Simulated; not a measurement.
# Li3Se8Ga4, PBE: a self-consistent calculation at fixed positions

Program: an electronic-structure code (development build), plane waves with its own PAW datasets. The cell is a crystal's, with a point defect. It was generated, and needn't be a real material.

## Input

Lengths are in Å, energies in eV and positions fractional. Keys for the starting density, mixing and convergence are left out.

```yaml
crystal:
  lattice:
    - [6.837653, -0.284477, 0.184228]
    - [-0.34298, 8.005224, -0.148838]
    - [0.176219, -0.118084, 6.528564]
  atoms:
    - { symbol: Li, position: [0.589126, 0.112659, 0.609171] }
    - { symbol: Li, position: [0.101457, 0.367222, 0.615356] }
    - { symbol: Li, position: [0.904965, 0.626205, 0.108485] }
    - { symbol: Se, position: [0.889301, 0.640311, 0.503802] }
    - { symbol: Se, position: [0.082864, 0.377849, 0.008209] }
    - { symbol: Se, position: [0.593481, 0.119508, 0.013776] }
    - { symbol: Se, position: [0.408663, 0.871506, 0.505903] }
    - { symbol: Se, position: [0.063519, 0.889097, 0.005184] }
    - { symbol: Se, position: [0.939933, 0.122742, 0.486381] }
    - { symbol: Se, position: [0.423348, 0.394179, 0.472042] }
    - { symbol: Se, position: [0.55694, 0.620746, 0.002481] }
    - { symbol: Ga, position: [0.076134, 0.882255, 0.624906] }
    - { symbol: Ga, position: [0.913643, 0.126311, 0.114354] }
    - { symbol: Ga, position: [0.436995, 0.37593, 0.125131] }
    - { symbol: Ga, position: [0.57535, 0.628091, 0.620985] }
kpoints:
  mp_grid: { grid: [3, 3, 3], shift: [0.0, 0.0, 0.5] }
magnetization:
  spin_polarized: false
scf:
  occupations: { method: fermi_dirac }
  lower_state_search: "off"
hamiltonian:
  pseudopotentials: { kind: paw }
  xc: pbe
basis:
  ecutwfc: 420
```

## Result

- Free energy: -59508.9167 eV per cell, -3967.2611 eV per atom (its zero depends on the PAW datasets)
- Energy extrapolated to zero smearing: -59508.8137 eV per cell
- Valence electrons: 189
- k-points at the start of the run: 14
- Spin: not polarised

Electrons near each atom are the smooth valence density's integral over a sphere (radii in Å: Li 1.40, Se 1.40, Ga 1.40). The spheres may overlap, only waves up to 11 Å⁻¹ are summed, and the values aren't ionic charges.

| Atom | Electrons |
|---|---|
| Li 1 | 2.86 |
| Li 2 | 2.97 |
| Li 3 | 2.92 |
| Se 4 | 15.20 |
| Se 5 | 15.10 |
| Se 6 | 15.02 |
| Se 7 | 15.04 |
| Se 8 | 15.06 |
| Se 9 | 15.14 |
| Se 10 | 15.28 |
| Se 11 | 15.12 |
| Ga 12 | 12.17 |
| Ga 13 | 12.32 |
| Ga 14 | 12.33 |
| Ga 15 | 12.33 |

Long-wave Fourier components of the smooth valence density, as its integral over the cell times exp(-iG·r), in electrons:

| h k l | d, Å | Re | Im |
|---|---|---|---|
| 0 1 0 | 7.981 | -0.61 | -0.05 |
| 1 0 0 | 6.812 | 1.10 | 3.09 |
| 0 0 1 | 6.519 | -1.38 | -3.61 |
| 1 -1 0 | 5.407 | 32.0 | 3.21 |
| 0 1 -1 | 5.133 | 21.4 | -24.7 |
| 1 1 0 | 4.981 | 28.3 | -0.13 |
| 0 1 1 | 4.968 | -22.6 | -19.1 |
| 1 0 1 | 4.836 | 3.62 | 3.35 |
| 1 0 -1 | 4.593 | 0.87 | 1.43 |
| 1 -1 1 | 4.298 | 3.59 | 8.09 |
| 1 -1 -1 | 4.038 | -10.1 | 13.0 |
| 1 1 1 | 3.991 | 14.2 | 11.4 |
| 0 2 0 | 3.990 | 5.23 | -2.38 |
| 1 1 -1 | 3.926 | -9.90 | 16.6 |

This state isn't known to be the ground state.
